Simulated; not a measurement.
# F6MnRb2Na, a composed functional: a self-consistent calculation at fixed positions

Program: an electronic-structure code (development build), plane waves with its own PAW datasets. The cell is disordered. It was generated, and needn't be a real material.

## Input

Lengths are in Å, energies in eV and positions fractional. Keys for the starting density, mixing and convergence are left out.

```yaml
crystal:
  lattice:
    - [4.537158, -0.134025, 0.381685]
    - [-0.041517, 6.580293, 0.225818]
    - [-0.410376, 1.127589, 5.359889]
  atoms:
    - { symbol: F, position: [0.98849, 0.905044, 0.676268] }
    - { symbol: F, position: [0.248174, 0.410398, 0.560833] }
    - { symbol: Mn, position: [0.375407, 0.756273, 0.835929] }
    - { symbol: Rb, position: [0.862004, 0.452538, 0.943876] }
    - { symbol: Rb, position: [0.661669, 0.788086, 0.340981] }
    - { symbol: F, position: [0.443365, 0.33727, 0.350576] }
    - { symbol: F, position: [0.157374, 0.657599, 0.212774] }
    - { symbol: F, position: [0.018148, 0.874168, 0.976629] }
    - { symbol: F, position: [0.369544, 0.05527, 0.520548] }
    - { symbol: Na, position: [0.351389, 0.139843, 0.897448] }
kpoints:
  mp_grid: { grid: [4, 3, 4], shift: [0.5, 0.5, 0.0] }
magnetization:
  spin_polarized: false
scf:
  occupations: { method: gaussian, width: 0.056 }
  lower_state_search: "off"
hamiltonian:
  pseudopotentials: { kind: paw }
  xc: { exchange: r2scan, correlation: pbesol }
basis:
  ecutwfc: 500
```

## Result

- Free energy: -16823.2962 eV per cell, -1682.3296 eV per atom (its zero depends on the PAW datasets)
- Energy extrapolated to zero smearing: -16823.2795 eV per cell
- Valence electrons: 84
- k-points at the start of the run: 24
- Spin: not polarised

Electrons near each atom are the smooth valence density's integral over a sphere (radii in Å: F 0.96, Mn 1.40, Rb 1.40, Na 1.40). The spheres may overlap, only waves up to 11 Å⁻¹ are summed, and the values aren't ionic charges.

| Atom | Electrons |
|---|---|
| F 1 | 6.74 |
| F 2 | 6.67 |
| Mn 3 | 14.12 |
| Rb 4 | 7.52 |
| Rb 5 | 7.56 |
| F 6 | 6.66 |
| F 7 | 6.75 |
| F 8 | 6.80 |
| F 9 | 6.71 |
| Na 10 | 8.35 |

Long-wave Fourier components of the smooth valence density, as the integral over the cell of the density times exp(-iG·r), in electrons:

| h k l | d, Å | Re | Im |
|---|---|---|---|
| 0 1 0 | 6.390 | 4.25 | 14.8 |
| 0 0 1 | 5.333 | 3.87 | 10.9 |
| 0 1 1 | 4.682 | -3.03 | 19.9 |
| 1 0 0 | 4.553 | -6.69 | -24.0 |
| 1 -1 0 | 3.769 | 0.73 | -10.1 |
| 0 1 -1 | 3.684 | 3.52 | -0.79 |
| 1 1 0 | 3.649 | -2.04 | 5.99 |
| 1 0 1 | 3.479 | 16.5 | 2.34 |
| 1 0 -1 | 3.446 | -0.55 | 0.70 |
| 1 -1 -1 | 3.292 | -11.8 | -3.77 |
| 1 1 1 | 3.237 | 20.9 | -4.70 |
| 0 2 0 | 3.195 | -8.04 | 11.0 |
| 0 2 1 | 3.085 | -11.2 | -3.32 |
| 1 -1 1 | 2.901 | -9.99 | -7.13 |

This state isn't known to be the ground state. Spin polarisation was switched off, and a magnetic state may lie much lower.
